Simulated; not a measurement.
# BiLi, PBE: a self-consistent calculation at fixed positions

Program: an electronic-structure code (development build), plane waves with its own PAW datasets. The cell is a known structure type with other elements put in, then strained and with its atoms displaced. It was generated, and needn't be a real material.

## Input

Lengths are in Å, energies in eV and positions fractional. Keys for the starting density, mixing and convergence are left out.

```yaml
crystal:
  lattice:
    - [-0.010575, 2.869177, 2.911918]
    - [2.901065, 0.019418, 2.881924]
    - [2.953139, 2.891257, -0.032656]
  atoms:
    - { symbol: Bi, position: [0.011037, 0.036172, 0.861747] }
    - { symbol: Li, position: [0.531384, 0.49467, 0.441616] }
kpoints:
  mp_grid: { grid: [5, 5, 5], shift: [0.0, 0.0, 0.0] }
magnetization:
  spin_polarized: false
scf:
  occupations: { method: fermi_dirac, width: 0.1404 }
  lower_state_search: "off"
hamiltonian:
  pseudopotentials: { kind: paw }
  xc: pbe
basis:
  ecutwfc: 420
```

## Result

- Free energy: -12601.2786 eV per cell, -6300.6393 eV per atom (its zero depends on the PAW datasets)
- Energy extrapolated to zero smearing: -12601.2267 eV per cell
- Valence electrons: 18
- k-points at the start of the run: 63
- Spin: not polarised

Electrons near each atom are the smooth valence density's integral over a sphere (radii in Å: Bi 1.40, Li 1.40). The spheres may overlap, only waves up to 11 Å⁻¹ are summed, and the values aren't ionic charges.

| Atom | Electrons |
|---|---|
| Bi 1 | 12.80 |
| Li 2 | 2.77 |

Long-wave Fourier components of the smooth valence density, as its integral over the cell times exp(-iG·r), in electrons:

| h k l | d, Å | Re | Im |
|---|---|---|---|
| 0 0 1 | 3.395 | 3.91 | 6.10 |
| 1 0 0 | 3.361 | 6.88 | -0.22 |
| 1 1 1 | 3.345 | 5.47 | 4.37 |
| 0 1 0 | 3.316 | 6.54 | -2.04 |
| 0 1 1 | 2.932 | 7.78 | 5.26 |
| 1 1 0 | 2.913 | 9.01 | -2.50 |
| 1 0 1 | 2.870 | 6.92 | 5.60 |
| 1 0 -1 | 2.089 | 4.09 | -4.64 |
| 1 1 2 | 2.066 | 1.87 | 5.41 |
| 0 1 -1 | 2.045 | 3.50 | -4.54 |
| 1 2 1 | 2.045 | 5.76 | 1.90 |
| 2 1 1 | 2.044 | 5.48 | 2.20 |
| 1 -1 0 | 2.037 | 5.92 | 0.37 |
| 0 1 2 | 1.781 | -0.81 | 2.48 |

This state isn't known to be the ground state.
